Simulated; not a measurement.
# Cd2Cl4Zn, r2SCAN: a self-consistent calculation at fixed positions

Program: an electronic-structure code (development build), plane waves with its own PAW datasets. The cell is a crystal's, with a point defect. It was generated, and needn't be a real material.

## Input

Lengths are in Å, energies in eV and positions fractional. Keys for the starting density, mixing and convergence are left out.

```yaml
crystal:
  lattice:
    - [-5.141624, -3.798149, 0.111897]
    - [0.049296, 2.132233, -3.350368]
    - [2.357546, -5.293404, -3.208476]
  atoms:
    - { symbol: Cd, position: [0.969163, 0.968351, 0.993085] }
    - { symbol: Cd, position: [0.990279, 0.548547, 0.494176] }
    - { symbol: Cl, position: [0.232647, 0.601321, 0.137657] }
    - { symbol: Cl, position: [0.263227, 0.150847, 0.567716] }
    - { symbol: Cl, position: [0.761017, 0.876147, 0.381584] }
    - { symbol: Cl, position: [0.777561, 0.360272, 0.873032] }
    - { symbol: Zn, position: [0.454891, 0.299348, 0.29288] }
kpoints:
  mp_grid: { grid: [3, 5, 3], shift: [0.5, 0.5, 0.5] }
magnetization:
  spin_polarized: false
scf:
  occupations: { method: fermi_dirac, width: 0.1462 }
  lower_state_search: "off"
hamiltonian:
  pseudopotentials: { kind: paw }
  xc: r2scan
basis:
  ecutwfc: 500
```

## Result

- Free energy: -24200.0584 eV per cell, -3457.1512 eV per atom (its zero depends on the PAW datasets)
- Energy extrapolated to zero smearing: -24199.9656 eV per cell
- Valence electrons: 80
- k-points at the start of the run: 23
- Spin: not polarised

Electrons near each atom are the smooth valence density's integral over a sphere (radii in Å: Cd 1.40, Cl 1.28, Zn 1.40). The spheres may overlap, only waves up to 11 Å⁻¹ are summed, and the values aren't ionic charges.

| Atom | Electrons |
|---|---|
| Cd 1 | 18.69 |
| Cd 2 | 18.72 |
| Cl 3 | 6.27 |
| Cl 4 | 6.48 |
| Cl 5 | 6.30 |
| Cl 6 | 6.28 |
| Zn 7 | 11.57 |

Long-wave Fourier components of the smooth valence density, as its integral over the cell times exp(-iG·r), in electrons:

| h k l | d, Å | Re | Im |
|---|---|---|---|
| 0 0 1 | 6.507 | -4.62 | -12.3 |
| 1 0 0 | 5.899 | 26.2 | 1.47 |
| 1 0 1 | 4.841 | -1.40 | 13.4 |
| 1 0 -1 | 4.015 | 7.64 | -5.02 |
| 1 -1 0 | 3.800 | 6.06 | -12.3 |
| 0 1 0 | 3.725 | -3.08 | -2.68 |
| 1 -1 1 | 3.385 | 16.5 | 3.07 |
| 0 1 1 | 3.304 | 19.3 | 4.40 |
| 0 0 2 | 3.254 | 22.8 | 7.73 |
| 1 -1 -1 | 3.187 | 18.0 | 12.4 |
| 0 1 -1 | 3.166 | 21.1 | -2.27 |
| 1 0 2 | 3.103 | 21.3 | 2.60 |
| 2 0 0 | 2.950 | 19.4 | 12.6 |
| 2 0 1 | 2.897 | 1.26 | -3.89 |

This state isn't known to be the ground state.
